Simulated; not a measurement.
# Tl3Pd3Pb3, PBE: a self-consistent calculation at fixed positions

Program: an electronic-structure code (development build), plane waves with its own PAW datasets. The cell is a known structure type with other elements put in, then strained and with its atoms displaced. It was generated, and needn't be a real material.

## Input

Lengths are in Å, energies in eV and positions fractional. Keys for the starting density, mixing and convergence are left out.

```yaml
crystal:
  lattice:
    - [3.906046, 6.784956, -0.043666]
    - [-3.89268, 6.777239, 0.089544]
    - [-0.065302, 0.012985, 3.876638]
  atoms:
    - { symbol: Tl, position: [0.244539, 0.763239, 0.991183] }
    - { symbol: Tl, position: [0.757218, 0.997884, 0.013189] }
    - { symbol: Tl, position: [0.005275, 0.23656, 0.999768] }
    - { symbol: Pd, position: [0.990138, 0.005994, 0.485923] }
    - { symbol: Pd, position: [0.330939, 0.332005, 0.996206] }
    - { symbol: Pd, position: [0.668132, 0.66914, 0.998752] }
    - { symbol: Pb, position: [0.592823, 0.407634, 0.500989] }
    - { symbol: Pb, position: [0.413089, 0.001881, 0.477537] }
    - { symbol: Pb, position: [0.01439, 0.581263, 0.489281] }
kpoints:
  mp_grid: { grid: [3, 3, 5], shift: [0.5, 0.5, 0.5] }
magnetization:
  spin_polarized: false
scf:
  occupations: { method: fermi_dirac }
  lower_state_search: "off"
hamiltonian:
  pseudopotentials: { kind: paw }
  xc: pbe
basis:
  ecutwfc: 420
```

## Result

- Free energy: -90970.6335 eV per cell, -10107.8482 eV per atom (its zero depends on the PAW datasets)
- Energy extrapolated to zero smearing: -90970.5655 eV per cell
- Valence electrons: 135
- k-points at the start of the run: 23
- Spin: not polarised

Electrons near each atom are the smooth valence density's integral over a sphere (radii in Å: Tl 1.40, Pd 1.40, Pb 1.40). The spheres may overlap, only waves up to 11 Å⁻¹ are summed, and the values aren't ionic charges.

| Atom | Electrons |
|---|---|
| Tl 1 | 11.37 |
| Tl 2 | 11.40 |
| Tl 3 | 11.40 |
| Pd 4 | 17.49 |
| Pd 5 | 17.20 |
| Pd 6 | 17.16 |
| Pb 7 | 11.96 |
| Pb 8 | 11.98 |
| Pb 9 | 11.97 |

Long-wave Fourier components of the smooth valence density, as its integral over the cell times exp(-iG·r), in electrons:

| h k l | d, Å | Re | Im |
|---|---|---|---|
| 1 1 0 | 6.781 | 3.19 | 0.51 |
| 1 0 0 | 6.765 | 4.06 | -0.11 |
| 0 1 0 | 6.752 | 4.88 | -1.27 |
| 2 1 0 | 3.914 | 22.2 | 3.91 |
| 1 2 0 | 3.907 | 22.3 | -2.30 |
| 1 -1 0 | 3.898 | 21.5 | 0.53 |
| 0 0 1 | 3.875 | 12.0 | -2.89 |
| 0 1 1 | 3.409 | -10.1 | -1.44 |
| 1 0 -1 | 3.401 | -11.7 | 0.27 |
| 2 2 0 | 3.390 | 8.73 | -0.94 |
| 2 0 0 | 3.382 | 6.99 | -0.61 |
| 0 2 0 | 3.376 | 7.91 | -0.34 |
| 1 1 1 | 3.374 | -11.6 | -0.58 |
| 1 1 -1 | 3.354 | -12.1 | -1.76 |

This state isn't known to be the ground state.
